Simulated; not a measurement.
# RbSe, PBE: a self-consistent calculation at fixed positions

Program: an electronic-structure code (development build), plane waves with its own PAW datasets. The cell is a known structure type with other elements put in, then strained and with its atoms displaced. It was generated, and needn't be a real material.

## Input

Lengths are in Å, energies in eV and positions fractional. Keys for the starting density, mixing and convergence are left out.

```yaml
crystal:
  lattice:
    - [4.545261, -0.004601, 0.008403]
    - [1.6001, 4.206337, 0.001893]
    - [1.610872, 1.095173, 3.924938]
  atoms:
    - { symbol: Rb, position: [0.987389, 0.996047, 0.012612] }
    - { symbol: Se, position: [0.518616, 0.491785, 0.504193] }
kpoints:
  mp_grid: { grid: [5, 5, 5], shift: [0.0, 0.5, 0.5] }
magnetization:
  spin_polarized: false
scf:
  occupations: { method: gaussian, width: 0.0176 }
  lower_state_search: "off"
hamiltonian:
  pseudopotentials: { kind: paw }
  xc: pbe
basis:
  ecutwfc: 420
```

## Result

- Free energy: -8737.2044 eV per cell, -4368.6022 eV per atom (its zero depends on the PAW datasets)
- Energy extrapolated to zero smearing: -8737.2038 eV per cell
- Valence electrons: 25
- k-points at the start of the run: 63
- Spin: not polarised

Electrons near each atom are the smooth valence density's integral over a sphere (radii in Å: Rb 1.40, Se 1.40). The spheres may overlap, only waves up to 11 Å⁻¹ are summed, and the values aren't ionic charges.

| Atom | Electrons |
|---|---|
| Rb 1 | 7.48 |
| Se 2 | 14.77 |

Long-wave Fourier components of the smooth valence density, as the integral over the cell of the density times exp(-iG·r), in electrons:

| h k l | d, Å | Re | Im |
|---|---|---|---|
| 1 0 0 | 4.086 | -7.07 | 1.94 |
| 0 1 0 | 4.053 | -7.13 | -0.52 |
| 0 0 1 | 3.922 | -7.14 | -0.10 |
| 1 1 1 | 3.393 | -6.87 | 1.20 |
| 1 1 0 | 3.332 | 16.3 | -0.27 |
| 1 0 1 | 3.323 | 16.2 | -1.66 |
| 0 1 1 | 3.296 | 16.2 | 0.05 |
| 1 -1 0 | 2.569 | 12.8 | -1.44 |
| 1 0 -1 | 2.506 | 12.5 | -0.36 |
| 0 1 -1 | 2.502 | 12.6 | 1.06 |
| 2 1 1 | 2.228 | 10.9 | -1.54 |
| 1 2 1 | 2.209 | 11.0 | -0.22 |
| 1 1 2 | 2.163 | 10.7 | -1.12 |
| 1 -1 1 | 2.152 | -5.82 | 1.55 |

This state isn't known to be the ground state.
